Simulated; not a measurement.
# PrS, PBE +U with spin-orbit coupling: a self-consistent calculation at fixed positions

Program: an electronic-structure code (development build), plane waves with its own PAW datasets. The cell is a known structure type with other elements put in, at an estimated volume. It was generated, and needn't be a real material.

## Input

Lengths are in Å, energies in eV and positions fractional. Keys for the starting density, mixing and convergence are left out.

```yaml
crystal:
  lattice:
    - [0.0, 2.810113, 2.810113]
    - [2.810113, 0.0, 2.810113]
    - [2.810113, 2.810113, 0.0]
  atoms:
    - { symbol: Pr, position: [0.5, 0.5, 0.5], spin: 2, spin_axis: [0.70711, 0.70711, 0.0] }
    - { symbol: S, position: [0.0, 0.0, 0.0] }
kpoints:
  mp_grid: { grid: [6, 6, 6], shift: [0.0, 0.0, 0.0] }
magnetization:
  noncollinear: true
  spin_orbit: true
scf:
  occupations: { method: fermi_dirac, width: 0.0219 }
hamiltonian:
  pseudopotentials: { kind: paw_fr }
  xc: pbe
  hubbard:
    sites: [{ species: Pr, l: f, u_eff: 7.14 }]
    projectors: all-electron-ortho-atomic
basis:
  ecutwfc: 420
```

## Result

- Free energy: -7846.2766 eV per cell, -3923.1383 eV per atom (its zero depends on the PAW datasets)
- Energy extrapolated to zero smearing: -7846.2762 eV per cell
- Valence electrons: 19
- k-points at the start of the run: 46
- Spin: spinor wavefunctions
- Total spin moment of the cell: about (1.3, 1.3, 0.0) μB

Electrons near each atom are the smooth valence density's integral over a sphere (radii in Å: Pr 1.40, S 1.32). The spheres may overlap, only waves up to 11 Å⁻¹ are summed, and the values aren't ionic charges. The spin moments are the program's own, under a smooth weight round each atom that overlaps its neighbours', so an atom can show some of a neighbour's spin and they needn't add up to the total.

| Atom | Electrons | Spin moment (x, y, z), μB |
|---|---|---|
| Pr 1 | 10.48 | 1.14, 1.14, 0.00 |
| S 2 | 5.56 | 0.00, 0.00, 0.00 |

Eigenvalues of the Hubbard occupation matrices (spin and orbital together):

- Pr 1 4f: 0.00 0.00 0.01 0.01 0.01 0.01 0.01 0.01 0.01 0.01 0.01 0.02 0.99 0.99

Long-wave Fourier components of the smooth valence density, as its integral over the cell times exp(-iG·r), in electrons:

| h k l | d, Å | Re | Im |
|---|---|---|---|
| 0 0 1 | 3.245 | -3.17 | 0.00 |
| 0 1 0 | 3.245 | -3.18 | 0.00 |
| 1 0 0 | 3.245 | -3.18 | 0.00 |
| 1 1 1 | 3.245 | -3.17 | 0.00 |
| 0 1 1 | 2.810 | 7.42 | 0.00 |
| 1 0 1 | 2.810 | 7.42 | 0.00 |
| 1 1 0 | 2.810 | 7.42 | 0.00 |
| 0 1 -1 | 1.987 | 3.11 | 0.00 |
| 1 0 -1 | 1.987 | 3.11 | 0.00 |
| 1 1 2 | 1.987 | 3.12 | 0.00 |
| 1 2 1 | 1.987 | 3.11 | 0.00 |
| 1 -1 0 | 1.987 | 3.18 | 0.00 |
| 2 1 1 | 1.987 | 3.11 | 0.00 |
| 0 1 2 | 1.695 | -1.02 | 0.00 |

A later search on this cell and these settings reached a state 1.1 meV per atom lower, so the state above isn't the ground state. An open f shell has many self-consistent states, and a run often ends in a higher one.
